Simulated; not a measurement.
# Re4Ca4B4, r2SCAN: a self-consistent calculation at fixed positions

Program: an electronic-structure code (development build), plane waves with its own PAW datasets. The cell is a known structure type with other elements put in, at an estimated volume. It was generated, and needn't be a real material.

## Input

Lengths are in Å, energies in eV and positions fractional. Keys for the starting density, mixing and convergence are left out.

```yaml
crystal:
  lattice:
    - [6.463431, 0.0, 0.0]
    - [0.0, 3.686032, 0.0]
    - [0.0, 0.0, 7.500234]
  atoms:
    - { symbol: Re, position: [0.021, 0.25, 0.18] }
    - { symbol: Re, position: [0.479, 0.75, 0.68] }
    - { symbol: Re, position: [0.521, 0.25, 0.32] }
    - { symbol: Re, position: [0.979, 0.75, 0.82] }
    - { symbol: Ca, position: [0.142, 0.25, 0.561] }
    - { symbol: Ca, position: [0.358, 0.75, 0.061] }
    - { symbol: Ca, position: [0.642, 0.25, 0.939] }
    - { symbol: Ca, position: [0.858, 0.75, 0.439] }
    - { symbol: B, position: [0.765, 0.25, 0.623] }
    - { symbol: B, position: [0.735, 0.75, 0.123] }
    - { symbol: B, position: [0.265, 0.25, 0.877] }
    - { symbol: B, position: [0.235, 0.75, 0.377] }
kpoints:
  mp_grid: { grid: [3, 5, 3], shift: [0.0, 0.0, 0.0] }
magnetization:
  spin_polarized: false
scf:
  occupations: { method: fermi_dirac, width: 0.0102 }
  lower_state_search: "off"
hamiltonian:
  pseudopotentials: { kind: paw }
  xc: r2scan
basis:
  ecutwfc: 500
```

## Result

- Free energy: -51419.7294 eV per cell, -4284.9774 eV per atom (its zero depends on the PAW datasets)
- Energy extrapolated to zero smearing: -51419.7284 eV per cell
- Valence electrons: 112
- k-points at the start of the run: 12
- Spin: not polarised

Electrons near each atom are the smooth valence density's integral over a sphere (radii in Å: Re 1.40, Ca 1.40, B 1.15). The spheres may overlap, only waves up to 11 Å⁻¹ are summed, and the values aren't ionic charges.

| Atom | Electrons |
|---|---|
| Re 1 | 13.32 |
| Re 2 | 13.32 |
| Re 3 | 13.32 |
| Re 4 | 13.32 |
| Ca 5 | 9.10 |
| Ca 6 | 9.10 |
| Ca 7 | 9.10 |
| Ca 8 | 9.10 |
| B 9 | 2.57 |
| B 10 | 2.57 |
| B 11 | 2.57 |
| B 12 | 2.57 |

Long-wave Fourier components of the smooth valence density, as its integral over the cell times exp(-iG·r), in electrons:

| h k l | d, Å | Re | Im |
|---|---|---|---|
| 1 0 1 | 4.896 | 1.05 | 0.00 |
| 1 0 -1 | 4.896 | 1.05 | 0.00 |
| 0 0 2 | 3.750 | -5.93 | 0.00 |
| 0 1 1 | 3.308 | -19.3 | 0.00 |
| 0 1 -1 | 3.308 | 19.3 | 0.00 |
| 1 0 2 | 3.244 | -10.6 | 0.00 |
| 1 0 -2 | 3.244 | 10.6 | 0.00 |
| 2 0 0 | 3.232 | 23.0 | 0.00 |
| 2 0 1 | 2.968 | -0.05 | 0.00 |
| 2 0 -1 | 2.968 | 0.05 | 0.00 |
| 1 1 1 | 2.945 | 10.5 | 0.00 |
| 1 1 -1 | 2.945 | 10.5 | 0.00 |
| 1 -1 1 | 2.945 | -10.5 | 0.00 |
| 1 -1 -1 | 2.945 | -10.5 | 0.00 |

This state isn't known to be the ground state.
